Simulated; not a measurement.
# As2Cs2H4O8, r2SCAN: a self-consistent calculation at fixed positions

Program: an electronic-structure code (development build), plane waves with its own PAW datasets. The cell is a known structure type with other elements put in, at an estimated volume, with no exact symmetry. It was generated, and needn't be a real material.

## Input

Lengths are in Å, energies in eV and positions fractional. Keys for the starting density, mixing and convergence are left out.

```yaml
crystal:
  lattice:
    - [0.02913431, 5.55890617, 3.85888845]
    - [-0.0307974, -5.615203, 3.93831174]
    - [5.66264442, 0.05922886, -3.89981725]
  atoms:
    - { symbol: As, position: [0.016936, 0.016062, 0.024136] }
    - { symbol: As, position: [0.737572, 0.251274, 0.497831] }
    - { symbol: Cs, position: [0.489518, 0.494824, 0.016948] }
    - { symbol: Cs, position: [0.236837, 0.737026, 0.476227] }
    - { symbol: H, position: [0.002943, 0.649292, 0.917188] }
    - { symbol: H, position: [0.724131, 0.10129, 0.101371] }
    - { symbol: H, position: [0.850526, 0.975912, 0.591419] }
    - { symbol: H, position: [0.394723, 0.264792, 0.428464] }
    - { symbol: O, position: [0.221864, 0.264329, 0.227816] }
    - { symbol: O, position: [0.042555, 0.971251, 0.767637] }
    - { symbol: O, position: [0.734475, 0.292287, 0.271129] }
    - { symbol: O, position: [0.039877, 0.460591, 0.74348] }
    - { symbol: O, position: [0.034608, 0.777997, 0.051427] }
    - { symbol: O, position: [0.738274, 0.952472, 0.936532] }
    - { symbol: O, position: [0.708113, 0.977556, 0.42782] }
    - { symbol: O, position: [0.529729, 0.261099, 0.567095] }
kpoints:
  mp_grid: { grid: [3, 3, 3], shift: [0.5, 0.0, 0.0] }
magnetization:
  spin_polarized: false
scf:
  occupations: { method: fermi_dirac }
  lower_state_search: "off"
hamiltonian:
  pseudopotentials: { kind: paw }
  xc: r2scan
basis:
  ecutwfc: 500
```

## Result

- Free energy: -25713.4783 eV per cell, -1607.0924 eV per atom (its zero depends on the PAW datasets)
- Energy extrapolated to zero smearing: -25713.4783 eV per cell
- Valence electrons: 100
- k-points at the start of the run: 14
- Spin: not polarised

Electrons near each atom are the smooth valence density's integral over a sphere (radii in Å: As 1.40, Cs 1.40, H 0.66, O 0.95). The spheres may overlap, only waves up to 11 Å⁻¹ are summed, and the values aren't ionic charges.

| Atom | Electrons |
|---|---|
| As 1 | 17.36 |
| As 2 | 16.72 |
| Cs 3 | 6.71 |
| Cs 4 | 6.70 |
| H 5 | 1.15 |
| H 6 | 0.60 |
| H 7 | 0.61 |
| H 8 | 0.78 |
| O 9 | 6.01 |
| O 10 | 5.73 |
| O 11 | 5.81 |
| O 12 | 5.67 |
| O 13 | 6.00 |
| O 14 | 5.87 |
| O 15 | 5.84 |
| O 16 | 5.95 |

Long-wave Fourier components of the smooth valence density, as its integral over the cell times exp(-iG·r), in electrons:

| h k l | d, Å | Re | Im |
|---|---|---|---|
| 0 0 1 | 5.662 | 0.65 | -3.25 |
| 0 1 -1 | 5.612 | 15.8 | 17.2 |
| 1 -1 0 | 5.586 | 0.04 | -1.38 |
| 0 1 0 | 5.580 | 16.2 | -17.4 |
| 1 0 0 | 5.553 | 16.0 | 13.5 |
| 1 0 -1 | 5.525 | 17.9 | -17.9 |
| 1 -1 1 | 3.998 | 34.6 | 0.12 |
| 1 -1 -1 | 3.955 | 34.2 | 1.51 |
| 1 1 -1 | 3.898 | 1.23 | -0.30 |
| 0 1 -2 | 3.265 | 18.1 | -1.17 |
| 1 0 1 | 3.253 | 18.9 | -5.16 |
| 1 -2 1 | 3.247 | 4.48 | 17.3 |
| 0 1 1 | 3.247 | 2.27 | 15.5 |
| 1 0 -2 | 3.236 | 3.82 | 16.5 |

This state isn't known to be the ground state.
